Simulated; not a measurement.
# Eu2Si2Se2, revPBE: a self-consistent calculation at fixed positions

Program: an electronic-structure code (development build), plane waves with its own PAW datasets. The cell is a known structure type with other elements put in, at an estimated volume. It was generated, and needn't be a real material.

## Input

Lengths are in Å, energies in eV and positions fractional. Keys for the starting density, mixing and convergence are left out.

```yaml
crystal:
  lattice:
    - [3.900604, 0.0, 0.0]
    - [0.0, 3.900604, 0.0]
    - [0.0, 0.0, 8.940228]
  atoms:
    - { symbol: Eu, position: [0.0, 0.5, 0.259] }
    - { symbol: Eu, position: [0.5, 0.0, 0.741] }
    - { symbol: Si, position: [0.0, 0.0, 0.0] }
    - { symbol: Si, position: [0.5, 0.5, 0.0] }
    - { symbol: Se, position: [0.0, 0.5, 0.615] }
    - { symbol: Se, position: [0.5, 0.0, 0.385] }
kpoints:
  mp_grid: { grid: [5, 5, 2], shift: [0.0, 0.0, 0.0] }
magnetization:
  spin_polarized: false
scf:
  occupations: { method: fermi_dirac }
  lower_state_search: "off"
hamiltonian:
  pseudopotentials: { kind: paw }
  xc: revpbe
basis:
  ecutwfc: 420
```

## Result

- Free energy: -29763.4348 eV per cell, -4960.5725 eV per atom (its zero depends on the PAW datasets)
- Energy extrapolated to zero smearing: -29762.6473 eV per cell
- Valence electrons: 74
- k-points at the start of the run: 12
- Spin: not polarised

Electrons near each atom are the smooth valence density's integral over a sphere (radii in Å: Eu 1.40, Si 1.40, Se 1.40). The spheres may overlap, only waves up to 11 Å⁻¹ are summed, and the values aren't ionic charges.

| Atom | Electrons |
|---|---|
| Eu 1 | 14.74 |
| Eu 2 | 14.74 |
| Si 3 | 3.14 |
| Si 4 | 3.14 |
| Se 5 | 15.01 |
| Se 6 | 15.01 |

Long-wave Fourier components of the smooth valence density, as its integral over the cell times exp(-iG·r), in electrons:

| h k l | d, Å | Re | Im |
|---|---|---|---|
| 0 0 1 | 8.940 | -17.7 | 0.00 |
| 0 0 2 | 4.470 | -17.4 | 0.00 |
| 0 1 1 | 3.575 | 0.00 | 6.01 |
| 0 1 -1 | 3.575 | 0.00 | -6.01 |
| 1 0 1 | 3.575 | 0.00 | -6.01 |
| 1 0 -1 | 3.575 | 0.00 | 6.01 |
| 0 0 3 | 2.980 | 17.3 | 0.00 |
| 0 1 2 | 2.939 | 0.00 | 19.3 |
| 0 1 -2 | 2.939 | 0.00 | -19.3 |
| 1 0 2 | 2.939 | 0.00 | -19.3 |
| 1 0 -2 | 2.939 | 0.00 | 19.3 |
| 1 1 0 | 2.758 | -36.6 | 0.00 |
| 1 -1 0 | 2.758 | -36.6 | 0.00 |
| 1 1 1 | 2.636 | 17.1 | 0.00 |

This state isn't known to be the ground state.
